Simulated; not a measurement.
# F6KYTl2, r2SCAN: a self-consistent calculation at fixed positions

Program: an electronic-structure code (development build), plane waves with its own PAW datasets. The cell is a known structure type with other elements put in, at an estimated volume. It was generated, and needn't be a real material.

## Input

Lengths are in Å, energies in eV and positions fractional. Keys for the starting density, mixing and convergence are left out.

```yaml
crystal:
  lattice:
    - [0.0, 4.492523, 4.492523]
    - [4.492523, 0.0, 4.492523]
    - [4.492523, 4.492523, 0.0]
  atoms:
    - { symbol: F, position: [0.775, 0.225, 0.225] }
    - { symbol: F, position: [0.225, 0.775, 0.225] }
    - { symbol: F, position: [0.225, 0.775, 0.775] }
    - { symbol: F, position: [0.775, 0.225, 0.775] }
    - { symbol: F, position: [0.225, 0.225, 0.775] }
    - { symbol: F, position: [0.775, 0.775, 0.225] }
    - { symbol: K, position: [0.5, 0.5, 0.5] }
    - { symbol: "Y", position: [0.0, 0.0, 0.0] }
    - { symbol: Tl, position: [0.25, 0.25, 0.25] }
    - { symbol: Tl, position: [0.75, 0.75, 0.75] }
kpoints:
  mp_grid: { grid: [4, 4, 4], shift: [0.0, 0.0, 0.0] }
magnetization:
  spin_polarized: false
scf:
  occupations: { method: methfessel_paxton, width: 0.029 }
  lower_state_search: "off"
hamiltonian:
  pseudopotentials: { kind: paw }
  xc: r2scan
basis:
  ecutwfc: 500
```

## Result

- Free energy: -33190.2761 eV per cell, -3319.0276 eV per atom (its zero depends on the PAW datasets)
- Energy extrapolated to zero smearing: -33190.2761 eV per cell
- Valence electrons: 88
- k-points at the start of the run: 8
- Spin: not polarised

Electrons near each atom are the smooth valence density's integral over a sphere (radii in Å: F 0.96, K 1.40, Y 1.40, Tl 1.40). The spheres may overlap, only waves up to 11 Å⁻¹ are summed, and the values aren't ionic charges.

| Atom | Electrons |
|---|---|
| F 1 | 6.78 |
| F 2 | 6.78 |
| F 3 | 6.78 |
| F 4 | 6.78 |
| F 5 | 6.78 |
| F 6 | 6.78 |
| K 7 | 7.96 |
| Y 8 | 9.78 |
| Tl 9 | 11.07 |
| Tl 10 | 11.07 |

Long-wave Fourier components of the smooth valence density, as its integral over the cell times exp(-iG·r), in electrons:

| h k l | d, Å | Re | Im |
|---|---|---|---|
| 0 0 1 | 5.188 | 7.14 | 0.00 |
| 0 1 0 | 5.188 | 7.14 | 0.00 |
| 1 0 0 | 5.188 | 7.14 | 0.00 |
| 1 1 1 | 5.188 | 7.14 | 0.00 |
| 0 1 1 | 4.492 | 8.86 | 0.00 |
| 1 0 1 | 4.492 | 8.86 | 0.00 |
| 1 1 0 | 4.492 | 8.86 | 0.00 |
| 0 1 -1 | 3.177 | 15.3 | 0.00 |
| 1 0 -1 | 3.177 | 15.3 | 0.00 |
| 1 1 2 | 3.177 | 15.3 | 0.00 |
| 1 2 1 | 3.177 | 15.3 | 0.00 |
| 1 -1 0 | 3.177 | 15.3 | 0.00 |
| 2 1 1 | 3.177 | 15.3 | 0.00 |
| 0 1 2 | 2.709 | -1.33 | 0.00 |

This state isn't known to be the ground state.
